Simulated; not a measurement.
# Mg4Zr2, PBE: a self-consistent calculation at fixed positions

Program: an electronic-structure code (development build), plane waves with its own PAW datasets. The cell is a known structure type with other elements put in, at an estimated volume. It was generated, and needn't be a real material.

## Input

Lengths are in Å, energies in eV and positions fractional. Keys for the starting density, mixing and convergence are left out.

```yaml
crystal:
  lattice:
    - [0.0, 3.559471, 3.559471]
    - [3.559471, 0.0, 3.559471]
    - [3.559471, 3.559471, 0.0]
  atoms:
    - { symbol: Mg, position: [0.625, 0.625, 0.625] }
    - { symbol: Mg, position: [0.125, 0.625, 0.625] }
    - { symbol: Mg, position: [0.625, 0.625, 0.125] }
    - { symbol: Mg, position: [0.625, 0.125, 0.625] }
    - { symbol: Zr, position: [0.0, 0.0, 0.0] }
    - { symbol: Zr, position: [0.25, 0.25, 0.25] }
kpoints:
  mp_grid: { grid: [5, 5, 5], shift: [0.0, 0.0, 0.0] }
magnetization:
  spin_polarized: false
scf:
  occupations: { method: fermi_dirac, width: 0.1022 }
  lower_state_search: "off"
hamiltonian:
  pseudopotentials: { kind: paw }
  xc: pbe
basis:
  ecutwfc: 420
```

## Result

- Free energy: -16057.5047 eV per cell, -2676.2508 eV per atom (its zero depends on the PAW datasets)
- Energy extrapolated to zero smearing: -16057.3965 eV per cell
- Valence electrons: 64
- k-points at the start of the run: 10
- Spin: not polarised

Electrons near each atom are the smooth valence density's integral over a sphere (radii in Å: Mg 1.40, Zr 1.40). The spheres may overlap, only waves up to 11 Å⁻¹ are summed, and the values aren't ionic charges.

| Atom | Electrons |
|---|---|
| Mg 1 | 9.72 |
| Mg 2 | 9.72 |
| Mg 3 | 9.72 |
| Mg 4 | 9.72 |
| Zr 5 | 10.32 |
| Zr 6 | 10.32 |

Long-wave Fourier components of the smooth valence density, as its integral over the cell times exp(-iG·r), in electrons:

| h k l | d, Å | Re | Im |
|---|---|---|---|
| 0 0 1 | 4.110 | -3.42 | 3.42 |
| 0 1 0 | 4.110 | -3.42 | 3.42 |
| 1 0 0 | 4.110 | -3.42 | 3.42 |
| 1 1 1 | 4.110 | -3.42 | -3.42 |
| 1 1 2 | 2.517 | 9.33 | 0.00 |
| 1 -1 0 | 2.517 | 9.33 | 0.00 |
| 0 1 -1 | 2.517 | 9.33 | 0.00 |
| 1 0 -1 | 2.517 | 9.33 | 0.00 |
| 1 2 1 | 2.517 | 9.33 | 0.00 |
| 2 1 1 | 2.517 | 9.33 | 0.00 |
| 0 1 2 | 2.146 | 12.1 | 12.1 |
| 0 2 1 | 2.146 | 12.1 | 12.1 |
| 1 0 2 | 2.146 | 12.1 | 12.1 |
| 1 1 -1 | 2.146 | 12.1 | -12.1 |

This state isn't known to be the ground state.
